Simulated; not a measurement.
# Hg2La2Cs2Se6, a composed functional: a self-consistent calculation at fixed positions

Program: an electronic-structure code (development build), plane waves with its own PAW datasets. The cell is strained, with displaced atoms. It was generated, and needn't be a real material.

## Input

Lengths are in Å, energies in eV and positions fractional. Keys for the starting density, mixing and convergence are left out.

```yaml
crystal:
  lattice:
    - [4.423205, -0.170941, 0.027317]
    - [2.517105, -8.306623, -0.027772]
    - [-0.070806, -0.060087, -10.977777]
  atoms:
    - { symbol: Hg, position: [0.443631, 0.082788, 0.752648] }
    - { symbol: Hg, position: [0.54494, 0.909463, 0.252864] }
    - { symbol: La, position: [0.984317, 0.00658, 0.003754] }
    - { symbol: La, position: [0.003304, 0.989221, 0.49866] }
    - { symbol: Cs, position: [0.752774, 0.511001, 0.753711] }
    - { symbol: Cs, position: [0.256651, 0.481866, 0.252765] }
    - { symbol: Se, position: [0.358793, 0.258344, 0.94394] }
    - { symbol: Se, position: [0.624168, 0.747597, 0.444859] }
    - { symbol: Se, position: [0.6277, 0.75943, 0.059851] }
    - { symbol: Se, position: [0.383819, 0.25704, 0.548308] }
    - { symbol: Se, position: [0.061333, 0.869652, 0.744194] }
    - { symbol: Se, position: [0.928927, 0.123165, 0.244885] }
kpoints:
  mp_grid: { grid: [4, 3, 2], shift: [0.0, 0.0, 0.5] }
magnetization:
  spin_polarized: false
scf:
  occupations: { method: fermi_dirac }
  lower_state_search: "off"
hamiltonian:
  pseudopotentials: { kind: paw }
  xc: { exchange: rpbe, correlation: pbe }
basis:
  ecutwfc: 420
```

## Result

- Free energy: -84401.8791 eV per cell, -7033.4899 eV per atom (its zero depends on the PAW datasets)
- Energy extrapolated to zero smearing: -84401.8790 eV per cell
- Valence electrons: 176
- k-points at the start of the run: 12
- Spin: not polarised

Electrons near each atom are the smooth valence density's integral over a sphere (radii in Å: Hg 1.40, La 1.40, Cs 1.40, Se 1.40). The spheres may overlap, only waves up to 11 Å⁻¹ are summed, and the values aren't ionic charges.

| Atom | Electrons |
|---|---|
| Hg 1 | 18.63 |
| Hg 2 | 18.73 |
| La 3 | 8.19 |
| La 4 | 8.18 |
| Cs 5 | 6.71 |
| Cs 6 | 6.71 |
| Se 7 | 15.06 |
| Se 8 | 15.12 |
| Se 9 | 15.13 |
| Se 10 | 15.01 |
| Se 11 | 15.06 |
| Se 12 | 15.09 |

Long-wave Fourier components of the smooth valence density, as its integral over the cell times exp(-iG·r), in electrons:

| h k l | d, Å | Re | Im |
|---|---|---|---|
| 0 0 1 | 10.977 | -0.47 | -1.29 |
| 0 1 0 | 8.203 | 55.7 | 1.12 |
| 0 1 1 | 6.606 | 17.0 | -2.90 |
| 0 1 -1 | 6.536 | -15.3 | -0.80 |
| 0 0 2 | 5.488 | -15.5 | -0.05 |
| 0 1 2 | 4.585 | -21.0 | -3.59 |
| 0 1 -2 | 4.538 | -24.3 | -0.02 |
| 1 1 0 | 4.345 | -31.4 | 1.12 |
| 1 0 0 | 4.183 | -29.5 | -0.09 |
| 0 2 0 | 4.101 | -16.5 | 5.03 |
| 1 1 -1 | 4.054 | 17.1 | -0.51 |
| 1 1 1 | 4.027 | -20.9 | -1.11 |
| 1 0 -1 | 3.929 | -21.0 | -1.41 |
| 1 0 1 | 3.889 | 24.4 | 1.41 |

This state isn't known to be the ground state.
